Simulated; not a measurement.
# I2MoNaF6, revPBE0: a self-consistent calculation at fixed positions

Program: an electronic-structure code (development build), plane waves with its own PAW datasets. The cell is a known structure type with other elements put in, at an estimated volume. It was generated, and needn't be a real material.

## Input

Lengths are in Å, energies in eV and positions fractional. Keys for the starting density, mixing and convergence are left out.

```yaml
crystal:
  lattice:
    - [0.0, 4.305893, 4.305893]
    - [4.305893, 0.0, 4.305893]
    - [4.305893, 4.305893, 0.0]
  atoms:
    - { symbol: I, position: [0.25, 0.25, 0.25] }
    - { symbol: I, position: [0.75, 0.75, 0.75] }
    - { symbol: Mo, position: [0.0, 0.0, 0.0] }
    - { symbol: Na, position: [0.5, 0.5, 0.5] }
    - { symbol: F, position: [0.765, 0.235, 0.235] }
    - { symbol: F, position: [0.235, 0.765, 0.235] }
    - { symbol: F, position: [0.235, 0.765, 0.765] }
    - { symbol: F, position: [0.765, 0.235, 0.765] }
    - { symbol: F, position: [0.235, 0.235, 0.765] }
    - { symbol: F, position: [0.765, 0.765, 0.235] }
kpoints:
  mp_grid: { grid: [2, 2, 2], shift: [0, 0, 0] }
magnetization:
  spin_polarized: false
scf:
  occupations: { method: fermi_dirac, width: 0.0767 }
hamiltonian:
  pseudopotentials: { kind: paw }
  xc: revpbe0
basis:
  ecutwfc: 420
```

## Result

The hybrid ran on the mesh above. Its free energy and density were then corrected to a 4×4×4 mesh, by adding the change that a revPBE run showed between the two meshes.

- Free energy: -26345.1221 eV per cell, -2634.5122 eV per atom (its zero depends on the PAW datasets)
- Valence electrons: 99
- k-points at the start of the run: 3
- Spin: not polarised

Electrons near each atom are the smooth valence density's integral over a sphere (radii in Å: I 1.40, Mo 1.40, Na 1.40, F 0.96). The spheres may overlap, only waves up to 11 Å⁻¹ are summed, and the values aren't ionic charges.

| Atom | Electrons |
|---|---|
| I 1 | 14.96 |
| I 2 | 14.96 |
| Mo 3 | 12.44 |
| Na 4 | 8.35 |
| F 5 | 6.69 |
| F 6 | 6.69 |
| F 7 | 6.69 |
| F 8 | 6.69 |
| F 9 | 6.69 |
| F 10 | 6.69 |

Long-wave Fourier components of the smooth valence density, as its integral over the cell times exp(-iG·r), in electrons:

| h k l | d, Å | Re | Im |
|---|---|---|---|
| 0 0 1 | 4.972 | 6.34 | 0.00 |
| 0 1 0 | 4.972 | 6.34 | 0.00 |
| 1 0 0 | 4.972 | 6.34 | 0.00 |
| 1 1 1 | 4.972 | 6.34 | 0.00 |
| 0 1 1 | 4.306 | 4.05 | 0.00 |
| 1 0 1 | 4.306 | 4.05 | 0.00 |
| 1 1 0 | 4.306 | 4.05 | 0.00 |
| 0 1 -1 | 3.045 | 23.9 | 0.00 |
| 1 0 -1 | 3.045 | 23.9 | 0.00 |
| 1 1 2 | 3.045 | 23.9 | 0.00 |
| 1 2 1 | 3.045 | 23.9 | 0.00 |
| 1 -1 0 | 3.045 | 23.9 | 0.00 |
| 2 1 1 | 3.045 | 23.9 | 0.00 |
| 0 1 2 | 2.597 | -0.85 | 0.00 |

This state isn't known to be the ground state.
